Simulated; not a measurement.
# CsCoF3, r2SCAN: a self-consistent calculation at fixed positions

Program: an electronic-structure code (development build), plane waves with its own PAW datasets. The cell is a known structure type with other elements put in, at an estimated volume. It was generated, and needn't be a real material.

## Input

Lengths are in Å, energies in eV and positions fractional. Keys for the starting density, mixing and convergence are left out.

```yaml
crystal:
  lattice:
    - [4.22886459, 0.0, 0.0]
    - [0.0, 4.22886459, 0.0]
    - [0.0, 0.0, 4.22886459]
  atoms:
    - { symbol: Cs, position: [0.0, 0.0, 0.0] }
    - { symbol: Co, position: [0.5, 0.5, 0.5] }
    - { symbol: F, position: [0.5, 0.5, 0.0] }
    - { symbol: F, position: [0.0, 0.5, 0.5] }
    - { symbol: F, position: [0.5, 0.0, 0.5] }
kpoints:
  mp_grid: { grid: [4, 4, 4], shift: [0.0, 0.0, 0.0] }
magnetization:
  spin_polarized: false
scf:
  occupations: { method: fermi_dirac }
  lower_state_search: "off"
hamiltonian:
  pseudopotentials: { kind: paw }
  xc: r2scan
basis:
  ecutwfc: 500
```

## Result

- Free energy: -13248.9233 eV per cell, -2649.7847 eV per atom (its zero depends on the PAW datasets)
- Energy extrapolated to zero smearing: -13248.8859 eV per cell
- Valence electrons: 47
- k-points at the start of the run: 10
- Spin: not polarised

Electrons near each atom are the smooth valence density's integral over a sphere (radii in Å: Cs 1.40, Co 1.39, F 0.96). The spheres may overlap, only waves up to 11 Å⁻¹ are summed, and the values aren't ionic charges.

| Atom | Electrons |
|---|---|
| Cs 1 | 6.76 |
| Co 2 | 16.19 |
| F 3 | 6.70 |
| F 4 | 6.70 |
| F 5 | 6.70 |

Long-wave Fourier components of the smooth valence density, as the integral over the cell of the density times exp(-iG·r), in electrons:

| h k l | d, Å | Re | Im |
|---|---|---|---|
| 0 0 1 | 4.229 | -15.4 | 0.00 |
| 0 1 0 | 4.229 | -15.4 | 0.00 |
| 1 0 0 | 4.229 | -15.4 | 0.00 |
| 0 1 1 | 2.990 | 9.88 | 0.00 |
| 0 1 -1 | 2.990 | 9.88 | 0.00 |
| 1 0 1 | 2.990 | 9.88 | 0.00 |
| 1 0 -1 | 2.990 | 9.88 | 0.00 |
| 1 1 0 | 2.990 | 9.88 | 0.00 |
| 1 -1 0 | 2.990 | 9.88 | 0.00 |
| 1 1 1 | 2.442 | 5.02 | 0.00 |
| 1 1 -1 | 2.442 | 5.02 | 0.00 |
| 1 -1 1 | 2.442 | 5.02 | 0.00 |
| 1 -1 -1 | 2.442 | 5.02 | 0.00 |
| 0 0 2 | 2.114 | 23.6 | 0.00 |

This state isn't known to be the ground state. Spin polarisation was switched off, and a magnetic state may lie much lower.
